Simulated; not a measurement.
# Ge3I, PBEsol: a self-consistent calculation at fixed positions

Program: an electronic-structure code (development build), plane waves with its own PAW datasets. The cell is a known structure type with other elements put in, then strained and with its atoms displaced. It was generated, and needn't be a real material.

## Input

Lengths are in Å, energies in eV and positions fractional. Keys for the starting density, mixing and convergence are left out.

```yaml
crystal:
  lattice:
    - [4.490755, 0.114927, -0.028321]
    - [0.114927, 4.564084, 0.104511]
    - [-0.028321, 0.104511, 4.553414]
  atoms:
    - { symbol: Ge, position: [0.979223, 0.478271, 0.538673] }
    - { symbol: Ge, position: [0.43283, 0.035715, 0.523461] }
    - { symbol: Ge, position: [0.507208, 0.506416, 0.010246] }
    - { symbol: I, position: [0.006998, 0.988269, 0.056342] }
kpoints:
  mp_grid: { grid: [4, 4, 4], shift: [0.0, 0.5, 0.5] }
magnetization:
  spin_polarized: false
scf:
  occupations: { method: fermi_dirac }
  lower_state_search: "off"
hamiltonian:
  pseudopotentials: { kind: paw }
  xc: pbesol
basis:
  ecutwfc: 420
```

## Result

- Free energy: -20190.5793 eV per cell, -5047.6448 eV per atom (its zero depends on the PAW datasets)
- Energy extrapolated to zero smearing: -20190.5344 eV per cell
- Valence electrons: 59
- k-points at the start of the run: 32
- Spin: not polarised

Electrons near each atom are the smooth valence density's integral over a sphere (radii in Å: Ge 1.40, I 1.40). The spheres may overlap, only waves up to 11 Å⁻¹ are summed, and the values aren't ionic charges.

| Atom | Electrons |
|---|---|
| Ge 1 | 12.53 |
| Ge 2 | 12.57 |
| Ge 3 | 12.54 |
| I 4 | 15.05 |

Long-wave Fourier components of the smooth valence density, as its integral over the cell times exp(-iG·r), in electrons:

| h k l | d, Å | Re | Im |
|---|---|---|---|
| 0 1 0 | 4.556 | 1.35 | -2.72 |
| 0 0 1 | 4.550 | 1.17 | -0.81 |
| 1 0 0 | 4.486 | 2.43 | -3.27 |
| 0 1 1 | 3.296 | 1.04 | 0.65 |
| 1 1 0 | 3.282 | 1.26 | -5.20 |
| 1 0 -1 | 3.217 | -0.68 | 4.81 |
| 1 0 1 | 3.172 | -0.39 | 0.81 |
| 0 1 -1 | 3.147 | -0.96 | 8.53 |
| 1 -1 0 | 3.118 | 2.56 | -7.12 |
| 1 1 1 | 2.691 | 35.5 | -3.57 |
| 1 1 -1 | 2.633 | 33.2 | 10.5 |
| 1 -1 -1 | 2.623 | 32.2 | 11.0 |
| 1 -1 1 | 2.523 | 32.1 | -2.49 |
| 0 2 0 | 2.278 | 30.5 | -0.82 |

This state isn't known to be the ground state.
